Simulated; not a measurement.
# Tm2SC2, PBE: a self-consistent calculation at fixed positions

Program: an electronic-structure code (development build), plane waves with its own PAW datasets. The cell is a known structure type with other elements put in, at an estimated volume. It was generated, and needn't be a real material.

## Input

Lengths are in Å, energies in eV and positions fractional. Keys for the starting density, mixing and convergence are left out.

```yaml
crystal:
  lattice:
    - [3.780275, 0.0, 0.0]
    - [-1.890138, 3.273817, 0.0]
    - [0.0, 0.0, 6.59606]
  atoms:
    - { symbol: Tm, position: [0.3333, 0.6667, 0.29], spin: 2, spin_axis: [1.0, 0.0, 0.0] }
    - { symbol: Tm, position: [0.6667, 0.3333, 0.71], spin: 2, spin_axis: [-0.5, 0.86602, 0.0] }
    - { symbol: S, position: [0.0, 0.0, 0.0] }
    - { symbol: C, position: [0.3333, 0.6667, 0.64] }
    - { symbol: C, position: [0.6667, 0.3333, 0.36] }
kpoints:
  mp_grid: { grid: [6, 6, 3], shift: [0.0, 0.0, 0.5] }
magnetization:
  noncollinear: true
  spin_orbit: false
scf:
  occupations: { method: fermi_dirac }
hamiltonian:
  pseudopotentials: { kind: paw }
  xc: pbe
basis:
  ecutwfc: 420
```

## Result

- Free energy: -27225.7990 eV per cell, -5445.1598 eV per atom (its zero depends on the PAW datasets)
- Energy extrapolated to zero smearing: -27225.6184 eV per cell
- Valence electrons: 60
- k-points at the start of the run: 34
- Spin: spinor wavefunctions
- Total spin moment of the cell: about (0.0, 0.0, 0.0) μB

Electrons near each atom are the smooth valence density's integral over a sphere (radii in Å: Tm 1.40, S 1.32, C 1.06). The spheres may overlap, only waves up to 11 Å⁻¹ are summed, and the values aren't ionic charges. The spin moments are the program's own, under a smooth weight round each atom that overlaps its neighbours', so an atom can show some of a neighbour's spin and they needn't add up to the total.

| Atom | Electrons | Spin moment (x, y, z), μB |
|---|---|---|
| Tm 1 | 21.17 | 1.28, -0.74, 0.00 |
| Tm 2 | 21.17 | -1.28, 0.74, 0.00 |
| S 3 | 5.25 | 0.00, 0.00, 0.00 |
| C 4 | 3.67 | -0.10, 0.06, 0.00 |
| C 5 | 3.67 | 0.10, -0.06, 0.00 |

Long-wave Fourier components of the smooth valence density, as its integral over the cell times exp(-iG·r), in electrons:

| h k l | d, Å | Re | Im |
|---|---|---|---|
| 0 0 1 | 6.596 | -9.92 | 0.00 |
| 0 0 2 | 3.298 | -26.8 | 0.00 |
| 0 1 0 | 3.274 | -16.1 | 0.00 |
| 1 0 0 | 3.274 | -16.1 | 0.00 |
| 1 -1 0 | 3.274 | -16.1 | 0.00 |
| 0 1 1 | 2.933 | 30.7 | 0.00 |
| 0 1 -1 | 2.933 | -15.0 | 0.00 |
| 1 0 1 | 2.933 | -15.0 | 0.00 |
| 1 0 -1 | 2.933 | 30.7 | 0.00 |
| 1 -1 1 | 2.933 | 30.7 | 0.00 |
| 1 -1 -1 | 2.933 | -15.0 | 0.00 |
| 0 1 2 | 2.324 | 5.04 | 0.00 |
| 0 1 -2 | 2.324 | 21.5 | 0.00 |
| 1 0 2 | 2.324 | 21.5 | 0.00 |

This state isn't known to be the ground state. An open f shell has many self-consistent states, and a run often ends in a higher one.
